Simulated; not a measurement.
# Cu2Zr2F12, LDA: a self-consistent calculation at fixed positions

Program: an electronic-structure code (development build), plane waves with its own PAW datasets. The cell is a known structure type with other elements put in, at an estimated volume. It was generated, and needn't be a real material.

## Input

Lengths are in Å, energies in eV and positions fractional. Keys for the starting density, mixing and convergence are left out.

```yaml
crystal:
  lattice:
    - [4.716218, 0.0, 0.0]
    - [0.0, 4.716218, 0.0]
    - [0.0, 0.0, 9.049604]
  atoms:
    - { symbol: Cu, position: [0.0, 0.0, 0.25] }
    - { symbol: Cu, position: [0.0, 0.0, 0.75] }
    - { symbol: Zr, position: [0.5, 0.5, 0.0] }
    - { symbol: Zr, position: [0.5, 0.5, 0.5] }
    - { symbol: F, position: [0.29, 0.71, 0.25] }
    - { symbol: F, position: [0.71, 0.71, 0.75] }
    - { symbol: F, position: [0.71, 0.29, 0.25] }
    - { symbol: F, position: [0.29, 0.29, 0.75] }
    - { symbol: F, position: [0.28, 0.13, 0.11] }
    - { symbol: F, position: [0.13, 0.72, 0.89] }
    - { symbol: F, position: [0.72, 0.87, 0.11] }
    - { symbol: F, position: [0.87, 0.28, 0.89] }
    - { symbol: F, position: [0.72, 0.13, 0.61] }
    - { symbol: F, position: [0.87, 0.72, 0.39] }
    - { symbol: F, position: [0.28, 0.87, 0.61] }
    - { symbol: F, position: [0.13, 0.28, 0.39] }
kpoints:
  mp_grid: { grid: [4, 4, 2], shift: [0.5, 0.5, 0.5] }
magnetization:
  spin_polarized: false
scf:
  occupations: { method: fermi_dirac }
  lower_state_search: "off"
hamiltonian:
  pseudopotentials: { kind: paw }
  xc: lda
basis:
  ecutwfc: 420
```

## Result

- Free energy: -30793.6971 eV per cell, -1924.6061 eV per atom (its zero depends on the PAW datasets)
- Energy extrapolated to zero smearing: -30793.5103 eV per cell
- Valence electrons: 146
- k-points at the start of the run: 3
- Spin: not polarised

Electrons near each atom are the smooth valence density's integral over a sphere (radii in Å: Cu 1.40, Zr 1.40, F 0.96). The spheres may overlap, only waves up to 11 Å⁻¹ are summed, and the values aren't ionic charges.

| Atom | Electrons |
|---|---|
| Cu 1 | 19.35 |
| Cu 2 | 19.35 |
| Zr 3 | 9.37 |
| Zr 4 | 9.37 |
| F 5 | 6.64 |
| F 6 | 6.64 |
| F 7 | 6.64 |
| F 8 | 6.64 |
| F 9 | 6.65 |
| F 10 | 6.65 |
| F 11 | 6.65 |
| F 12 | 6.65 |
| F 13 | 6.65 |
| F 14 | 6.65 |
| F 15 | 6.65 |
| F 16 | 6.65 |

Long-wave Fourier components of the smooth valence density, as the integral over the cell of the density times exp(-iG·r), in electrons:

| h k l | d, Å | Re | Im |
|---|---|---|---|
| 0 1 0 | 4.716 | 23.2 | 0.00 |
| 1 0 0 | 4.716 | 23.2 | 0.00 |
| 0 0 2 | 4.525 | -32.9 | 0.00 |
| 1 1 0 | 3.335 | 38.1 | 0.00 |
| 1 -1 0 | 3.335 | 38.1 | 0.00 |
| 0 1 2 | 3.265 | -34.2 | -19.5 |
| 0 1 -2 | 3.265 | -34.2 | 19.5 |
| 1 0 2 | 3.265 | -34.2 | 19.5 |
| 1 0 -2 | 3.265 | -34.2 | -19.5 |
| 1 1 1 | 3.129 | 0.00 | -0.45 |
| 1 1 -1 | 3.129 | 0.00 | 0.45 |
| 1 -1 1 | 3.129 | 0.00 | 0.45 |
| 1 -1 -1 | 3.129 | 0.00 | -0.45 |
| 1 1 2 | 2.684 | -19.4 | 0.00 |

This state isn't known to be the ground state.
